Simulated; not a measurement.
# Al2C2Ba3, PBE: a self-consistent calculation at fixed positions

Program: an electronic-structure code (development build), plane waves with its own PAW datasets. The cell is a known structure type with other elements put in, then strained and with its atoms displaced. It was generated, and needn't be a real material.

## Input

Lengths are in Å, energies in eV and positions fractional. Keys for the starting density, mixing and convergence are left out.

```yaml
crystal:
  lattice:
    - [-0.020559, 0.018593, 4.810893]
    - [4.261621, -0.057845, -0.018059]
    - [2.011183, 9.648572, -2.377799]
  atoms:
    - { symbol: Al, position: [0.456888, 0.004261, 0.865039] }
    - { symbol: Al, position: [0.558486, 0.949277, 0.125532] }
    - { symbol: C, position: [0.392286, 0.617244, 0.723323] }
    - { symbol: C, position: [0.661762, 0.389714, 0.284261] }
    - { symbol: Ba, position: [0.972627, 0.514283, 0.99216] }
    - { symbol: Ba, position: [0.178439, 0.778893, 0.377695] }
    - { symbol: Ba, position: [0.861153, 0.170852, 0.637011] }
kpoints:
  mp_grid: { grid: [4, 4, 2], shift: [0.0, 0.5, 0.0] }
magnetization:
  spin_polarized: false
scf:
  occupations: { method: fermi_dirac }
  lower_state_search: "off"
hamiltonian:
  pseudopotentials: { kind: paw }
  xc: pbe
basis:
  ecutwfc: 420
```

## Result

- Free energy: -19420.8889 eV per cell, -2774.4127 eV per atom (its zero depends on the PAW datasets)
- Energy extrapolated to zero smearing: -19420.8255 eV per cell
- Valence electrons: 44
- k-points at the start of the run: 16
- Spin: not polarised

Electrons near each atom are the smooth valence density's integral over a sphere (radii in Å: Al 1.40, C 1.06, Ba 1.40). The spheres may overlap, only waves up to 11 Å⁻¹ are summed, and the values aren't ionic charges.

| Atom | Electrons |
|---|---|
| Al 1 | 2.00 |
| Al 2 | 1.89 |
| C 3 | 3.24 |
| C 4 | 3.19 |
| Ba 5 | 7.42 |
| Ba 6 | 7.36 |
| Ba 7 | 7.37 |

Long-wave Fourier components of the smooth valence density, as its integral over the cell times exp(-iG·r), in electrons:

| h k l | d, Å | Re | Im |
|---|---|---|---|
| 0 0 1 | 9.684 | -1.10 | 1.12 |
| 0 0 2 | 4.842 | -1.09 | 1.01 |
| 1 0 0 | 4.677 | 5.29 | 1.13 |
| 1 0 -1 | 4.661 | 2.25 | 1.35 |
| 0 1 0 | 4.185 | -4.13 | 1.55 |
| 0 1 1 | 4.138 | -1.59 | 1.26 |
| 1 0 1 | 3.871 | -0.56 | 1.78 |
| 1 0 -2 | 3.844 | 1.19 | 0.07 |
| 0 1 -1 | 3.601 | -6.91 | -0.94 |
| 0 1 2 | 3.513 | -7.18 | -0.89 |
| 0 0 3 | 3.228 | 11.9 | -0.51 |
| 1 -1 -1 | 3.203 | 7.53 | -2.90 |
| 1 1 0 | 3.176 | 7.33 | -1.14 |
| 1 -1 0 | 3.064 | -8.59 | 0.54 |

This state isn't known to be the ground state.
